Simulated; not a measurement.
# Cs2Os2Br6, PBEsol: a self-consistent calculation at fixed positions

Program: an electronic-structure code (development build), plane waves with its own PAW datasets. The cell is a known structure type with other elements put in, then strained and with its atoms displaced. It was generated, and needn't be a real material.

## Input

Lengths are in Å, energies in eV and positions fractional. Keys for the starting density, mixing and convergence are left out.

```yaml
crystal:
  lattice:
    - [7.49373, 0.004521, 0.016274]
    - [-3.74295, 6.480202, -0.033442]
    - [0.013583, -0.024387, 6.284348]
  atoms:
    - { symbol: Cs, position: [0.281925, 0.614471, 0.705701] }
    - { symbol: Cs, position: [0.631962, 0.31693, 0.262537] }
    - { symbol: Os, position: [0.022573, 0.031398, 0.012776] }
    - { symbol: Os, position: [0.934787, 0.985306, 0.477014] }
    - { symbol: Br, position: [0.163873, 0.305743, 0.2686] }
    - { symbol: Br, position: [0.805691, 0.133002, 0.751747] }
    - { symbol: Br, position: [0.652722, 0.832461, 0.293094] }
    - { symbol: Br, position: [0.855536, 0.688781, 0.746681] }
    - { symbol: Br, position: [0.177333, 0.857809, 0.237295] }
    - { symbol: Br, position: [0.275552, 0.15829, 0.725631] }
kpoints:
  mp_grid: { grid: [3, 3, 3], shift: [0.5, 0.0, 0.0] }
magnetization:
  spin_polarized: false
scf:
  occupations: { method: fermi_dirac }
  lower_state_search: "off"
hamiltonian:
  pseudopotentials: { kind: paw }
  xc: pbesol
basis:
  ecutwfc: 420
```

## Result

- Free energy: -50095.1978 eV per cell, -5009.5198 eV per atom (its zero depends on the PAW datasets)
- Energy extrapolated to zero smearing: -50095.1142 eV per cell
- Valence electrons: 92
- k-points at the start of the run: 14
- Spin: not polarised

Electrons near each atom are the smooth valence density's integral over a sphere (radii in Å: Cs 1.40, Os 1.40, Br 1.40). The spheres may overlap, only waves up to 11 Å⁻¹ are summed, and the values aren't ionic charges.

| Atom | Electrons |
|---|---|
| Cs 1 | 6.69 |
| Cs 2 | 6.68 |
| Os 3 | 14.77 |
| Os 4 | 15.05 |
| Br 5 | 6.27 |
| Br 6 | 6.14 |
| Br 7 | 6.47 |
| Br 8 | 6.08 |
| Br 9 | 6.10 |
| Br 10 | 6.20 |

Long-wave Fourier components of the smooth valence density, as its integral over the cell times exp(-iG·r), in electrons:

| h k l | d, Å | Re | Im |
|---|---|---|---|
| 1 0 0 | 6.491 | 27.5 | 0.81 |
| 1 -1 0 | 6.484 | 29.3 | 5.50 |
| 0 1 0 | 6.482 | 29.2 | -2.77 |
| 0 0 1 | 6.284 | -4.94 | -3.16 |
| 1 -1 1 | 4.530 | -2.18 | -7.66 |
| 0 1 -1 | 4.530 | 2.57 | 0.24 |
| 1 0 -1 | 4.515 | 0.82 | -7.55 |
| 1 0 1 | 4.515 | 3.69 | -3.78 |
| 1 -1 -1 | 4.495 | 2.01 | -2.95 |
| 0 1 1 | 4.495 | -1.22 | -8.04 |
| 2 -1 0 | 3.747 | 20.0 | 4.28 |
| 1 1 0 | 3.746 | 19.5 | 4.48 |
| 1 -2 0 | 3.742 | 21.9 | 5.94 |
| 2 0 0 | 3.246 | 1.61 | -0.01 |

This state isn't known to be the ground state.
